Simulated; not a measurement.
# Pb2S4N4C4, PBE: a self-consistent calculation at fixed positions

Program: an electronic-structure code (development build), plane waves with its own PAW datasets. The cell is strained, with displaced atoms. It was generated, and needn't be a real material.

## Input

Lengths are in Å, energies in eV and positions fractional. Keys for the starting density, mixing and convergence are left out.

```yaml
crystal:
  lattice:
    - [4.924817, 3.342204, -0.011898]
    - [4.911723, -3.322931, 0.017923]
    - [0.394686, 0.038146, -8.269917]
  atoms:
    - { symbol: Pb, position: [0.895684, 0.094952, 0.745475] }
    - { symbol: Pb, position: [0.113563, 0.888748, 0.250604] }
    - { symbol: S, position: [0.773287, 0.646326, 0.678018] }
    - { symbol: S, position: [0.359466, 0.230409, 0.825814] }
    - { symbol: S, position: [0.224985, 0.349558, 0.326921] }
    - { symbol: S, position: [0.64169, 0.774364, 0.168646] }
    - { symbol: "N", position: [0.279354, 0.847421, 0.552758] }
    - { symbol: "N", position: [0.178118, 0.717437, 0.93897] }
    - { symbol: "N", position: [0.7094, 0.17067, 0.445079] }
    - { symbol: "N", position: [0.829303, 0.281696, 0.056093] }
    - { symbol: C, position: [0.475892, 0.753803, 0.601888] }
    - { symbol: C, position: [0.227577, 0.521133, 0.902087] }
    - { symbol: C, position: [0.515038, 0.250562, 0.397953] }
    - { symbol: C, position: [0.754026, 0.485142, 0.101515] }
kpoints:
  mp_grid: { grid: [3, 3, 2], shift: [0.0, 0.0, 0.0] }
magnetization:
  spin_polarized: false
scf:
  occupations: { method: fermi_dirac }
  lower_state_search: "off"
hamiltonian:
  pseudopotentials: { kind: paw }
  xc: pbe
basis:
  ecutwfc: 420
```

## Result

- Free energy: -29958.2998 eV per cell, -2139.8786 eV per atom (its zero depends on the PAW datasets)
- Energy extrapolated to zero smearing: -29958.2998 eV per cell
- Valence electrons: 88
- k-points at the start of the run: 10
- Spin: not polarised

Electrons near each atom are the smooth valence density's integral over a sphere (radii in Å: Pb 1.40, S 1.32, N 1.02, C 1.06). The spheres may overlap, only waves up to 11 Å⁻¹ are summed, and the values aren't ionic charges.

| Atom | Electrons |
|---|---|
| Pb 1 | 11.73 |
| Pb 2 | 11.73 |
| S 3 | 5.39 |
| S 4 | 5.46 |
| S 5 | 5.47 |
| S 6 | 5.52 |
| N 7 | 5.29 |
| N 8 | 5.38 |
| N 9 | 5.34 |
| N 10 | 5.25 |
| C 11 | 4.62 |
| C 12 | 4.84 |
| C 13 | 4.78 |
| C 14 | 4.70 |

Long-wave Fourier components of the smooth valence density, as the integral over the cell of the density times exp(-iG·r), in electrons:

| h k l | d, Å | Re | Im |
|---|---|---|---|
| 0 0 1 | 8.270 | -0.17 | 0.17 |
| 1 0 0 | 5.525 | 8.85 | -0.79 |
| 0 1 0 | 5.507 | 9.84 | 0.61 |
| 1 1 0 | 4.913 | 19.7 | 0.21 |
| 1 0 1 | 4.668 | 2.02 | 0.81 |
| 0 1 1 | 4.624 | -3.88 | 1.27 |
| 0 1 -1 | 4.544 | -12.3 | 0.06 |
| 1 0 -1 | 4.524 | 12.2 | -0.37 |
| 1 1 1 | 4.314 | -1.20 | -0.04 |
| 1 1 -1 | 4.139 | 0.63 | 0.00 |
| 0 0 2 | 4.135 | -11.9 | -0.20 |
| 1 0 2 | 3.366 | 2.03 | 0.00 |
| 0 1 2 | 3.337 | 0.98 | -1.49 |
| 1 -1 0 | 3.332 | -3.01 | -0.86 |

This state isn't known to be the ground state.
